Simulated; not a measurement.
# Ge, PBE: a self-consistent calculation at fixed positions

Program: an electronic-structure code (development build), plane waves with its own PAW datasets. The system is an isolated atom, molecule or cluster in a periodic box.

## Input

Lengths are in Å, energies in eV and positions fractional. Keys for the starting density, mixing and convergence are left out.

```yaml
crystal:
  lattice:
    - [7.8366, 0.0, 0.0]
    - [0.0, 7.8366, 0.0]
    - [0.0, 0.0, 7.8366]
  atoms:
    - { symbol: Ge, position: [0.5, 0.5, 0.5], spin: 2.0 }
kpoints:
  mp_grid: { grid: [1, 1, 1], shift: [0.0, 0.0, 0.0] }
magnetization:
  spin_polarized: true
scf:
  occupations: { method: fermi_dirac }
hamiltonian:
  pseudopotentials: { kind: paw }
  xc: pbe
basis:
  ecutwfc: 420
```

## Result

- Free energy: -4291.3766 eV per cell, -4291.3766 eV per atom (its zero depends on the PAW datasets)
- Energy extrapolated to zero smearing: -4291.2812 eV per cell
- Valence electrons: 14
- k-points at the start of the run: 1
- Spin: collinear
- Total spin moment of the cell: about 2.0 μB

Electrons near each atom are the smooth valence density's integral over a sphere (radii in Å: Ge 1.40). The spheres may overlap, only waves up to 11 Å⁻¹ are summed, and the values aren't ionic charges. The spin moments are the program's own, from other spheres that don't overlap.

| Atom | Electrons | Spin moment, μB |
|---|---|---|
| Ge 1 | 12.34 | 1.99 |

Long-wave Fourier components of the smooth valence density, as its integral over the cell times exp(-iG·r), in electrons:

| h k l | d, Å | Re | Im |
|---|---|---|---|
| 0 0 1 | 7.837 | -13.0 | 0.00 |
| 0 1 0 | 7.837 | -13.0 | 0.00 |
| 1 0 0 | 7.837 | -13.0 | 0.00 |
| 0 1 1 | 5.541 | 12.2 | 0.00 |
| 0 1 -1 | 5.541 | 12.2 | 0.00 |
| 1 0 1 | 5.541 | 12.2 | 0.00 |
| 1 0 -1 | 5.541 | 12.2 | 0.00 |
| 1 1 0 | 5.541 | 12.2 | 0.00 |
| 1 -1 0 | 5.541 | 12.2 | 0.00 |
| 1 1 1 | 4.524 | -11.5 | 0.00 |
| 1 1 -1 | 4.524 | -11.5 | 0.00 |
| 1 -1 1 | 4.524 | -11.5 | 0.00 |
| 1 -1 -1 | 4.524 | -11.5 | 0.00 |
| 0 0 2 | 3.918 | 10.9 | 0.00 |

This state isn't known to be the ground state.
